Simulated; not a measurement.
# Cl4Au4Ir4, a composed functional +U: a self-consistent calculation at fixed positions

Program: an electronic-structure code (development build), plane waves with its own PAW datasets. The cell is a known structure type with other elements put in, at an estimated volume. It was generated, and needn't be a real material.

## Input

Lengths are in Å, energies in eV and positions fractional. Keys for the starting density, mixing and convergence are left out.

```yaml
crystal:
  lattice:
    - [0.0, 5.314913, 4.012089]
    - [0.0, -5.314913, 4.012089]
    - [6.139024, 0.0, -4.012089]
  atoms:
    - { symbol: Cl, position: [0.698, 0.314, 0.966] }
    - { symbol: Cl, position: [0.348, 0.732, 0.034] }
    - { symbol: Cl, position: [0.482, 0.598, 0.534] }
    - { symbol: Cl, position: [0.064, 0.948, 0.466] }
    - { symbol: Au, position: [0.8667, 0.53984, 0.73014] }
    - { symbol: Au, position: [0.8097, 0.13656, 0.26986] }
    - { symbol: Au, position: [0.88656, 0.0597, 0.76986] }
    - { symbol: Au, position: [0.28984, 0.1167, 0.23014] }
    - { symbol: Ir, position: [0.64864, 0.6168, 0.26544] }
    - { symbol: Ir, position: [0.35136, 0.3832, 0.73456] }
    - { symbol: Ir, position: [0.1332, 0.60136, 0.23456] }
    - { symbol: Ir, position: [0.3668, 0.89864, 0.76544] }
kpoints:
  mp_grid: { grid: [3, 3, 3], shift: [0.5, 0.5, 0.0] }
magnetization:
  spin_polarized: false
scf:
  occupations: { method: fermi_dirac }
  lower_state_search: "off"
hamiltonian:
  pseudopotentials: { kind: paw }
  xc: { exchange: r2scan, correlation: pbe }
  hubbard:
    projectors: all-electron-ortho-atomic
    sites: [{ species: Ir, l: d, u_eff: 3.28 }]
basis:
  ecutwfc: 500
```

## Result

- Free energy: -104742.0877 eV per cell, -8728.5073 eV per atom (its zero depends on the PAW datasets)
- Energy extrapolated to zero smearing: -104742.0159 eV per cell
- Valence electrons: 172
- k-points at the start of the run: 8
- Spin: not polarised

Electrons near each atom are the smooth valence density's integral over a sphere (radii in Å: Cl 1.28, Au 1.40, Ir 1.40). The spheres may overlap, only waves up to 11 Å⁻¹ are summed, and the values aren't ionic charges.

| Atom | Electrons |
|---|---|
| Cl 1 | 6.28 |
| Cl 2 | 6.28 |
| Cl 3 | 6.28 |
| Cl 4 | 6.28 |
| Au 5 | 17.59 |
| Au 6 | 17.59 |
| Au 7 | 17.59 |
| Au 8 | 17.59 |
| Ir 9 | 15.61 |
| Ir 10 | 15.61 |
| Ir 11 | 15.61 |
| Ir 12 | 15.61 |

Eigenvalues of the Hubbard occupation matrices (for one spin):

- Ir 9 5d: 0.30 0.89 0.95 0.97 0.98
- Ir 10 5d: 0.30 0.89 0.95 0.97 0.98
- Ir 11 5d: 0.30 0.89 0.95 0.97 0.98
- Ir 12 5d: 0.30 0.89 0.95 0.97 0.98

Long-wave Fourier components of the smooth valence density, as its integral over the cell times exp(-iG·r), in electrons:

| h k l | d, Å | Re | Im |
|---|---|---|---|
| 0 1 0 | 5.678 | -1.30 | -2.72 |
| 0 1 -1 | 5.678 | 2.72 | -1.30 |
| 1 0 0 | 5.678 | 2.72 | -1.30 |
| 1 0 -1 | 5.678 | -1.30 | -2.72 |
| 1 -1 -1 | 4.018 | -14.8 | 0.00 |
| 1 -1 1 | 4.018 | -14.8 | 0.00 |
| 0 1 1 | 3.449 | 1.86 | -5.26 |
| 0 1 -2 | 3.449 | -5.26 | -1.86 |
| 1 0 1 | 3.449 | -5.26 | -1.86 |
| 1 0 -2 | 3.449 | 1.86 | -5.26 |
| 1 1 0 | 3.358 | 13.3 | -9.95 |
| 1 1 -2 | 3.358 | 13.3 | -9.95 |
| 0 2 -1 | 3.202 | 41.0 | -17.5 |
| 2 0 -1 | 3.202 | 41.0 | -17.5 |

This state isn't known to be the ground state.
